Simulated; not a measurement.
# Pd2YbSi2, r2SCAN: a self-consistent calculation at fixed positions

Program: an electronic-structure code (development build), plane waves with its own PAW datasets. The cell matches entry 1539165 of the Crystallography Open Database, at 1.028 times its volume per atom.

## Input

Lengths are in Å, energies in eV and positions fractional. Keys for the starting density, mixing and convergence are left out.

```yaml
crystal:
  lattice:
    - [-2.06393401, 2.06393401, 4.97261754]
    - [2.06393401, -2.06393401, 4.97261754]
    - [2.06393401, 2.06393401, -4.97261754]
  atoms:
    - { symbol: Pd, position: [0.75, 0.25, 0.5] }
    - { symbol: Pd, position: [0.25, 0.75, 0.5] }
    - { symbol: Yb, position: [0.0, 0.0, 0.0] }
    - { symbol: Si, position: [0.375, 0.375, 0.0] }
    - { symbol: Si, position: [0.625, 0.625, 0.0] }
kpoints:
  mp_grid: { grid: [5, 5, 6], shift: [0.0, 0.0, 0.0] }
magnetization:
  spin_polarized: false
scf:
  occupations: { method: fermi_dirac }
  lower_state_search: standard
hamiltonian:
  pseudopotentials: { kind: paw }
  xc: r2scan
basis:
  ecutwfc: 500
```

## Result

- Free energy: -29059.8731 eV per cell, -5811.9746 eV per atom (its zero depends on the PAW datasets)
- Energy extrapolated to zero smearing: -29059.7861 eV per cell
- Valence electrons: 68
- k-points at the start of the run: 48
- Spin: not polarised

Electrons near each atom are the smooth valence density's integral over a sphere (radii in Å: Pd 1.40, Yb 1.40, Si 1.40). The spheres may overlap, only waves up to 11 Å⁻¹ are summed, and the values aren't ionic charges.

| Atom | Electrons |
|---|---|
| Pd 1 | 17.67 |
| Pd 2 | 17.67 |
| Yb 3 | 21.98 |
| Si 4 | 3.73 |
| Si 5 | 3.73 |

Long-wave Fourier components of the smooth valence density, as its integral over the cell times exp(-iG·r), in electrons:

| h k l | d, Å | Re | Im |
|---|---|---|---|
| 1 1 -1 | 4.973 | -10.0 | 0.00 |
| 0 1 0 | 3.812 | 16.0 | 0.00 |
| 0 1 -1 | 3.812 | 16.0 | 0.00 |
| 1 0 0 | 3.812 | 16.0 | 0.00 |
| 1 0 -1 | 3.812 | 16.0 | 0.00 |
| 0 0 1 | 2.919 | -4.73 | 0.00 |
| 1 -1 0 | 2.919 | -4.74 | 0.00 |
| 1 2 -2 | 2.585 | 15.8 | 0.00 |
| 1 2 -1 | 2.585 | 15.8 | 0.00 |
| 2 1 -2 | 2.585 | 15.8 | 0.00 |
| 2 1 -1 | 2.585 | 15.8 | 0.00 |
| 0 2 -1 | 2.517 | 34.4 | 0.00 |
| 1 1 0 | 2.517 | 34.4 | 0.00 |
| 1 1 -2 | 2.517 | 34.4 | 0.00 |

This state isn't known to be the ground state.
